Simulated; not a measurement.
# F12Ta2Ag2, revPBE: a self-consistent calculation at fixed positions

Program: an electronic-structure code (development build), plane waves with its own PAW datasets. The cell matches entry 1509333 of the Crystallography Open Database, at 0.996 times its volume per atom.

## Input

Lengths are in Å, energies in eV and positions fractional. Keys for the starting density, mixing and convergence are left out.

```yaml
crystal:
  lattice:
    - [4.988089, 0.0, 0.0]
    - [0.0, 4.988089, 0.0]
    - [0.0, 0.0, 9.592003]
  atoms:
    - { symbol: F, position: [0.733, 0.733, 0.0] }
    - { symbol: F, position: [0.267, 0.733, 0.5] }
    - { symbol: F, position: [0.267, 0.267, 0.0] }
    - { symbol: F, position: [0.733, 0.267, 0.5] }
    - { symbol: F, position: [0.812, 0.188, 0.135] }
    - { symbol: F, position: [0.812, 0.812, 0.635] }
    - { symbol: F, position: [0.188, 0.812, 0.135] }
    - { symbol: F, position: [0.188, 0.188, 0.635] }
    - { symbol: F, position: [0.812, 0.812, 0.365] }
    - { symbol: F, position: [0.812, 0.188, 0.865] }
    - { symbol: F, position: [0.188, 0.188, 0.365] }
    - { symbol: F, position: [0.188, 0.812, 0.865] }
    - { symbol: Ta, position: [0.0, 0.0, 0.0] }
    - { symbol: Ta, position: [0.0, 0.0, 0.5] }
    - { symbol: Ag, position: [0.5, 0.5, 0.25] }
    - { symbol: Ag, position: [0.5, 0.5, 0.75] }
kpoints:
  mp_grid: { grid: [4, 4, 2], shift: [0.0, 0.0, 0.0] }
magnetization:
  spin_polarized: false
scf:
  occupations: { method: fermi_dirac, width: 0.0975 }
  lower_state_search: "off"
hamiltonian:
  pseudopotentials: { kind: paw }
  xc: revpbe
basis:
  ecutwfc: 420
```

## Result

- Free energy: -44803.2149 eV per cell, -2800.2009 eV per atom (its zero depends on the PAW datasets)
- Energy extrapolated to zero smearing: -44803.2149 eV per cell
- Valence electrons: 148
- k-points at the start of the run: 12
- Spin: not polarised

Electrons near each atom are the smooth valence density's integral over a sphere (radii in Å: F 0.96, Ta 1.40, Ag 1.40). The spheres may overlap, only waves up to 11 Å⁻¹ are summed, and the values aren't ionic charges.

| Atom | Electrons |
|---|---|
| F 1 | 6.77 |
| F 2 | 6.77 |
| F 3 | 6.77 |
| F 4 | 6.77 |
| F 5 | 6.79 |
| F 6 | 6.79 |
| F 7 | 6.79 |
| F 8 | 6.79 |
| F 9 | 6.79 |
| F 10 | 6.79 |
| F 11 | 6.79 |
| F 12 | 6.79 |
| Ta 13 | 12.72 |
| Ta 14 | 12.72 |
| Ag 15 | 17.70 |
| Ag 16 | 17.70 |

Long-wave Fourier components of the smooth valence density, as its integral over the cell times exp(-iG·r), in electrons:

| h k l | d, Å | Re | Im |
|---|---|---|---|
| 0 1 0 | 4.988 | 3.59 | 0.00 |
| 1 0 0 | 4.988 | 3.59 | 0.00 |
| 0 0 2 | 4.796 | 6.04 | 0.00 |
| 1 1 0 | 3.527 | 49.9 | 0.00 |
| 1 -1 0 | 3.527 | 49.9 | 0.00 |
| 0 1 2 | 3.457 | 37.6 | 0.00 |
| 0 1 -2 | 3.457 | 37.6 | 0.00 |
| 1 0 2 | 3.457 | 37.6 | 0.00 |
| 1 0 -2 | 3.457 | 37.6 | 0.00 |
| 1 1 1 | 3.310 | 3.28 | 0.00 |
| 1 1 -1 | 3.310 | 3.28 | 0.00 |
| 1 -1 1 | 3.310 | -3.28 | 0.00 |
| 1 -1 -1 | 3.310 | -3.28 | 0.00 |
| 1 1 2 | 2.841 | -13.0 | 0.00 |

This state isn't known to be the ground state.
